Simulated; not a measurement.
# Cr4In2Ge4, PBE: a self-consistent calculation at fixed positions

Program: an electronic-structure code (development build), plane waves with its own PAW datasets. The cell is a known structure type with other elements put in, then strained and with its atoms displaced. It was generated, and needn't be a real material.

## Input

Lengths are in Å, energies in eV and positions fractional. Keys for the starting density, mixing and convergence are left out.

```yaml
crystal:
  lattice:
    - [6.228111, 0.182528, 0.163711]
    - [0.182528, 6.526402, -0.024505]
    - [0.09393, -0.01406, 3.715147]
  atoms:
    - { symbol: Cr, position: [0.194627, 0.705905, 0.488223] }
    - { symbol: Cr, position: [0.304647, 0.165986, 0.532211] }
    - { symbol: Cr, position: [0.794073, 0.332239, 0.443366] }
    - { symbol: Cr, position: [0.674878, 0.837905, 0.481928] }
    - { symbol: In, position: [0.983736, 0.976734, 0.058136] }
    - { symbol: In, position: [0.511605, 0.515362, 0.984896] }
    - { symbol: Ge, position: [0.341881, 0.882933, 0.973981] }
    - { symbol: Ge, position: [0.122994, 0.395261, 0.9366] }
    - { symbol: Ge, position: [0.630638, 0.111316, 0.00853] }
    - { symbol: Ge, position: [0.887113, 0.615897, 0.972276] }
kpoints:
  mp_grid: { grid: [3, 3, 5], shift: [0.0, 0.0, 0.5] }
magnetization:
  spin_polarized: false
scf:
  occupations: { method: fermi_dirac }
  lower_state_search: "off"
hamiltonian:
  pseudopotentials: { kind: paw }
  xc: pbe
basis:
  ecutwfc: 420
```

## Result

- Free energy: -41876.9646 eV per cell, -4187.6965 eV per atom (its zero depends on the PAW datasets)
- Energy extrapolated to zero smearing: -41876.7769 eV per cell
- Valence electrons: 138
- k-points at the start of the run: 23
- Spin: not polarised

Electrons near each atom are the smooth valence density's integral over a sphere (radii in Å: Cr 1.40, In 1.40, Ge 1.40). The spheres may overlap, only waves up to 11 Å⁻¹ are summed, and the values aren't ionic charges.

| Atom | Electrons |
|---|---|
| Cr 1 | 13.51 |
| Cr 2 | 13.35 |
| Cr 3 | 13.33 |
| Cr 4 | 13.42 |
| In 5 | 12.01 |
| In 6 | 11.83 |
| Ge 7 | 13.71 |
| Ge 8 | 13.71 |
| Ge 9 | 13.51 |
| Ge 10 | 13.85 |

Long-wave Fourier components of the smooth valence density, as its integral over the cell times exp(-iG·r), in electrons:

| h k l | d, Å | Re | Im |
|---|---|---|---|
| 0 1 0 | 6.518 | 2.87 | 4.80 |
| 1 0 0 | 6.214 | 0.85 | -0.36 |
| 1 1 0 | 4.633 | -7.84 | -0.24 |
| 1 -1 0 | 4.374 | -15.3 | -4.26 |
| 0 0 1 | 3.711 | 17.4 | 1.34 |
| 1 0 1 | 3.262 | 12.5 | -0.28 |
| 0 2 0 | 3.259 | -0.77 | 4.20 |
| 0 1 -1 | 3.239 | -3.56 | 6.43 |
| 0 1 1 | 3.212 | -2.49 | -3.33 |
| 1 0 -1 | 3.116 | -5.84 | 2.34 |
| 2 0 0 | 3.107 | -16.4 | -3.33 |
| 1 2 0 | 2.957 | 0.35 | 7.89 |
| 1 1 1 | 2.942 | 2.14 | -7.10 |
| 1 -1 1 | 2.892 | -0.09 | 0.66 |

This state isn't known to be the ground state.
